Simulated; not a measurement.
# Rh4Mo2, r2SCAN: a self-consistent calculation at fixed positions

Program: an electronic-structure code (development build), plane waves with its own PAW datasets. The cell is a known structure type with other elements put in, at an estimated volume. It was generated, and needn't be a real material.

## Input

Lengths are in Å, energies in eV and positions fractional. Keys for the starting density, mixing and convergence are left out.

```yaml
crystal:
  lattice:
    - [0.0, 3.38415, 3.38415]
    - [3.38415, 0.0, 3.38415]
    - [3.38415, 3.38415, 0.0]
  atoms:
    - { symbol: Rh, position: [0.625, 0.625, 0.625] }
    - { symbol: Rh, position: [0.125, 0.625, 0.625] }
    - { symbol: Rh, position: [0.625, 0.625, 0.125] }
    - { symbol: Rh, position: [0.625, 0.125, 0.625] }
    - { symbol: Mo, position: [0.0, 0.0, 0.0] }
    - { symbol: Mo, position: [0.25, 0.25, 0.25] }
kpoints:
  mp_grid: { grid: [5, 5, 5], shift: [0.0, 0.0, 0.0] }
magnetization:
  spin_polarized: false
scf:
  occupations: { method: fermi_dirac }
  lower_state_search: "off"
hamiltonian:
  pseudopotentials: { kind: paw }
  xc: r2scan
basis:
  ecutwfc: 500
```

## Result

- Free energy: -35593.5038 eV per cell, -5932.2506 eV per atom (its zero depends on the PAW datasets)
- Energy extrapolated to zero smearing: -35593.3972 eV per cell
- Valence electrons: 96
- k-points at the start of the run: 10
- Spin: not polarised

Electrons near each atom are the smooth valence density's integral over a sphere (radii in Å: Rh 1.40, Mo 1.40). The spheres may overlap, only waves up to 11 Å⁻¹ are summed, and the values aren't ionic charges.

| Atom | Electrons |
|---|---|
| Rh 1 | 17.25 |
| Rh 2 | 17.25 |
| Rh 3 | 17.25 |
| Rh 4 | 17.25 |
| Mo 5 | 12.72 |
| Mo 6 | 12.72 |

Long-wave Fourier components of the smooth valence density, as its integral over the cell times exp(-iG·r), in electrons:

| h k l | d, Å | Re | Im |
|---|---|---|---|
| 0 0 1 | 3.908 | -8.42 | 8.42 |
| 0 1 0 | 3.908 | -8.42 | 8.42 |
| 1 0 0 | 3.908 | -8.42 | 8.42 |
| 1 1 1 | 3.908 | -8.42 | -8.42 |
| 0 1 -1 | 2.393 | 11.5 | 0.00 |
| 1 0 -1 | 2.393 | 11.5 | 0.00 |
| 1 1 2 | 2.393 | 11.5 | 0.00 |
| 1 2 1 | 2.393 | 11.5 | 0.00 |
| 1 -1 0 | 2.393 | 11.5 | 0.00 |
| 2 1 1 | 2.393 | 11.5 | 0.00 |
| 1 1 -1 | 2.041 | 14.2 | -14.2 |
| 1 2 0 | 2.041 | 14.2 | 14.2 |
| 2 1 0 | 2.041 | 14.2 | 14.2 |
| 2 2 1 | 2.041 | 14.2 | -14.2 |

This state isn't known to be the ground state.
